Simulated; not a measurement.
# Ga8Ru3Tm3, a composed functional +U: a self-consistent calculation at fixed positions

Program: an electronic-structure code (development build), plane waves with its own PAW datasets. The cell is a crystal's, with a point defect. It was generated, and needn't be a real material.

## Input

Lengths are in Å, energies in eV and positions fractional. Keys for the starting density, mixing and convergence are left out.

```yaml
crystal:
  lattice:
    - [6.277867, 0.180898, 0.008827]
    - [0.180898, 6.453309, -0.143319]
    - [0.008827, -0.143319, 6.316398]
  atoms:
    - { symbol: Ga, position: [0.497196, 0.497285, 0.494607] }
    - { symbol: Ga, position: [0.213832, 0.208815, 0.207153] }
    - { symbol: Ga, position: [0.779301, 0.211278, 0.211353] }
    - { symbol: Ga, position: [0.79622, 0.789669, 0.214987] }
    - { symbol: Ga, position: [0.198317, 0.787586, 0.222651] }
    - { symbol: Ga, position: [0.21132, 0.778422, 0.782406] }
    - { symbol: Ga, position: [0.789281, 0.788181, 0.787647] }
    - { symbol: Ga, position: [0.219288, 0.206603, 0.791552] }
    - { symbol: Ru, position: [0.503561, 0.002064, 0.002639] }
    - { symbol: Ru, position: [0.990892, 0.495127, 0.995802] }
    - { symbol: Ru, position: [0.002429, 0.993742, 0.50582] }
    - { symbol: Tm, position: [0.999247, 0.496859, 0.511763] }
    - { symbol: Tm, position: [0.507575, 0.991872, 0.511446] }
    - { symbol: Tm, position: [0.491498, 0.494664, 0.992658] }
kpoints:
  mp_grid: { grid: [3, 3, 3], shift: [0.0, 0.5, 0.0] }
magnetization:
  spin_polarized: false
scf:
  occupations: { method: fermi_dirac, width: 0.0422 }
hamiltonian:
  pseudopotentials: { kind: paw }
  xc:
    exchange: { pbe: { weight: 1.0, kappa: 0.649, mu: 0.2642 } }
    correlation: lda
  hubbard:
    projectors: all-electron-ortho-atomic
    sites:
      - { species: Ru, l: d, u: 2.96, j: 0.64 }
      - { species: Tm, l: f, u: 7.65, j: 0.87 }
basis:
  ecutwfc: 420
```

## Result

- Free energy: -87648.9801 eV per cell, -6260.6414 eV per atom (its zero depends on the PAW datasets)
- Energy extrapolated to zero smearing: -87648.9090 eV per cell
- Valence electrons: 221
- k-points at the start of the run: 14
- Spin: not polarised

Electrons near each atom are the smooth valence density's integral over a sphere (radii in Å: Ga 1.40, Ru 1.40, Tm 1.40). The spheres may overlap, only waves up to 11 Å⁻¹ are summed, and the values aren't ionic charges.

| Atom | Electrons |
|---|---|
| Ga 1 | 11.99 |
| Ga 2 | 12.28 |
| Ga 3 | 12.16 |
| Ga 4 | 12.34 |
| Ga 5 | 12.28 |
| Ga 6 | 12.24 |
| Ga 7 | 12.31 |
| Ga 8 | 12.28 |
| Ru 9 | 15.39 |
| Ru 10 | 15.35 |
| Ru 11 | 15.38 |
| Tm 12 | 21.02 |
| Tm 13 | 21.04 |
| Tm 14 | 21.00 |

Eigenvalues of the Hubbard occupation matrices (for one spin):

- Ru 9 4d: 0.69 0.71 0.74 0.83 0.85
- Ru 10 4d: 0.68 0.71 0.72 0.83 0.87
- Ru 11 4d: 0.69 0.70 0.72 0.84 0.86
- Tm 12 4f: 0.37 0.99 1.00 1.00 1.00 1.00 1.00
- Tm 13 4f: 0.38 0.99 1.00 1.00 1.00 1.00 1.00
- Tm 14 4f: 0.38 0.99 1.00 1.00 1.00 1.00 1.00

Long-wave Fourier components of the smooth valence density, as its integral over the cell times exp(-iG·r), in electrons:

| h k l | d, Å | Re | Im |
|---|---|---|---|
| 0 1 0 | 6.441 | 1.33 | 11.5 |
| 0 0 1 | 6.312 | 0.58 | -7.27 |
| 1 0 0 | 6.270 | 1.69 | -10.7 |
| 1 1 0 | 4.626 | -27.0 | 4.20 |
| 0 1 -1 | 4.613 | -6.47 | 2.30 |
| 1 0 1 | 4.459 | -6.27 | -5.72 |
| 1 0 -1 | 4.438 | -27.3 | 0.30 |
| 0 1 1 | 4.410 | -26.8 | -5.12 |
| 1 -1 0 | 4.370 | -6.35 | -5.72 |
| 1 1 -1 | 3.784 | 4.31 | 13.1 |
| 1 1 1 | 3.681 | 6.63 | -10.9 |
| 1 -1 1 | 3.651 | 15.0 | 4.20 |
| 1 -1 -1 | 3.537 | 9.50 | -8.64 |
| 0 2 0 | 3.220 | 31.1 | 7.36 |

This state isn't known to be the ground state.
